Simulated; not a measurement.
# AuNa3F8, r2SCAN: a self-consistent calculation at fixed positions

Program: an electronic-structure code (development build), plane waves with its own PAW datasets. The cell is a known structure type with other elements put in, then strained and with its atoms displaced. It was generated, and needn't be a real material.

## Input

Lengths are in Å, energies in eV and positions fractional. Keys for the starting density, mixing and convergence are left out.

```yaml
crystal:
  lattice:
    - [-0.009428, 5.490018, -0.040074]
    - [5.52698, -0.009428, 0.02861]
    - [2.730207, 2.78031, -5.633191]
  atoms:
    - { symbol: Au, position: [0.055132, 0.994124, 0.000276] }
    - { symbol: Na, position: [0.797446, 0.284855, 0.471369] }
    - { symbol: Na, position: [0.246236, 0.766578, 0.47258] }
    - { symbol: F, position: [0.346171, 0.363179, 0.825795] }
    - { symbol: F, position: [0.356262, 0.912713, 0.762624] }
    - { symbol: F, position: [0.90174, 0.823046, 0.762582] }
    - { symbol: F, position: [0.910704, 0.330246, 0.762601] }
    - { symbol: F, position: [0.620633, 0.108373, 0.237178] }
    - { symbol: F, position: [0.650692, 0.588667, 0.22052] }
    - { symbol: F, position: [0.164521, 0.661409, 0.190507] }
    - { symbol: F, position: [0.138309, 0.115047, 0.238793] }
    - { symbol: Na, position: [0.426573, 0.495249, 0.022005] }
kpoints:
  mp_grid: { grid: [4, 4, 3], shift: [0.0, 0.5, 0.5] }
magnetization:
  spin_polarized: false
scf:
  occupations: { method: gaussian, width: 0.0133 }
  lower_state_search: "off"
hamiltonian:
  pseudopotentials: { kind: paw }
  xc: r2scan
basis:
  ecutwfc: 500
```

## Result

- Free energy: -24103.3715 eV per cell, -2008.6143 eV per atom (its zero depends on the PAW datasets)
- Energy extrapolated to zero smearing: -24103.3709 eV per cell
- Valence electrons: 102
- k-points at the start of the run: 24
- Spin: not polarised

Electrons near each atom are the smooth valence density's integral over a sphere (radii in Å: Au 1.40, Na 1.40, F 0.96). The spheres may overlap, only waves up to 11 Å⁻¹ are summed, and the values aren't ionic charges.

| Atom | Electrons |
|---|---|
| Au 1 | 17.44 |
| Na 2 | 8.25 |
| Na 3 | 8.34 |
| F 4 | 6.65 |
| F 5 | 6.64 |
| F 6 | 6.57 |
| F 7 | 6.56 |
| F 8 | 6.56 |
| F 9 | 6.58 |
| F 10 | 6.70 |
| F 11 | 6.67 |
| Na 12 | 8.87 |

Long-wave Fourier components of the smooth valence density, as its integral over the cell times exp(-iG·r), in electrons:

| h k l | d, Å | Re | Im |
|---|---|---|---|
| 0 0 1 | 5.627 | 17.4 | -4.14 |
| 0 1 0 | 4.981 | 8.62 | -0.39 |
| 1 0 1 | 4.962 | 5.92 | -6.30 |
| 0 1 1 | 4.941 | 6.23 | 1.59 |
| 1 0 0 | 4.906 | 11.9 | -12.8 |
| 1 -1 0 | 3.901 | 4.72 | -6.45 |
| 1 1 1 | 3.888 | 5.46 | -1.55 |
| 1 -1 1 | 3.232 | 31.1 | -0.18 |
| 1 1 2 | 3.203 | 30.1 | -0.59 |
| 1 1 0 | 3.194 | 29.7 | -5.18 |
| 1 -1 -1 | 3.180 | 32.3 | -3.02 |
| 0 1 -1 | 3.119 | 2.24 | -1.08 |
| 1 0 2 | 3.118 | 5.58 | -6.60 |
| 0 1 2 | 3.089 | 6.35 | 2.45 |

This state isn't known to be the ground state.
